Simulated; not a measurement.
# CuF3, a composed functional: a self-consistent calculation at fixed positions

Program: an electronic-structure code (development build), plane waves with its own PAW datasets. The system is an isolated atom, molecule or cluster in a periodic box.

## Input

Lengths are in Å, energies in eV and positions fractional. Keys for the starting density, mixing and convergence are left out.

```yaml
crystal:
  lattice:
    - [14.534962, 0.0, 0.0]
    - [0.0, 14.534962, 0.0]
    - [0.0, 0.0, 14.534962]
  atoms:
    - { symbol: Cu, position: [0.5, 0.5, 0.5] }
    - { symbol: F, position: [0.622285839, 0.5, 0.5] }
    - { symbol: F, position: [0.43885708, 0.605902643, 0.5] }
    - { symbol: F, position: [0.43885708, 0.394097357, 0.5] }
kpoints:
  mp_grid: { grid: [1, 1, 1], shift: [0, 0, 0] }
magnetization:
  spin_polarized: false
scf:
  occupations: { method: methfessel_paxton, width: 0.1531 }
hamiltonian:
  pseudopotentials: { kind: paw }
  xc:
    exchange: hjs_pbesol
    correlation: pbesol
    exx: { coeff: 0.16, omega: 0.295 }
basis:
  ecutwfc: 420
```

## Result

- Free energy: -8994.1547 eV per cell, -2248.5387 eV per atom (its zero depends on the PAW datasets)
- Valence electrons: 40
- k-points at the start of the run: 1
- Spin: not polarised

Electrons near each atom are the smooth valence density's integral over a sphere (radii in Å: Cu 1.40, F 0.96). The spheres may overlap, only waves up to 11 Å⁻¹ are summed, and the values aren't ionic charges.

| Atom | Electrons |
|---|---|
| Cu 1 | 19.33 |
| F 2 | 6.61 |
| F 3 | 6.60 |
| F 4 | 6.60 |

Long-wave Fourier components of the smooth valence density, as its integral over the cell times exp(-iG·r), in electrons:

| h k l | d, Å | Re | Im |
|---|---|---|---|
| 0 0 1 | 14.535 | -39.5 | 0.00 |
| 0 1 0 | 14.535 | -36.4 | 0.00 |
| 1 0 0 | 14.535 | -36.4 | -0.40 |
| 0 1 1 | 10.278 | 36.0 | 0.00 |
| 0 1 -1 | 10.278 | 36.0 | 0.00 |
| 1 0 1 | 10.278 | 36.0 | 0.39 |
| 1 0 -1 | 10.278 | 36.0 | 0.39 |
| 1 1 0 | 10.278 | 33.2 | -0.74 |
| 1 -1 0 | 10.278 | 33.2 | -0.74 |
| 1 1 1 | 8.392 | -32.8 | 0.73 |
| 1 1 -1 | 8.392 | -32.8 | 0.73 |
| 1 -1 1 | 8.392 | -32.8 | 0.73 |
| 1 -1 -1 | 8.392 | -32.8 | 0.73 |
| 0 0 2 | 7.268 | 38.1 | 0.00 |

This state isn't known to be the ground state.
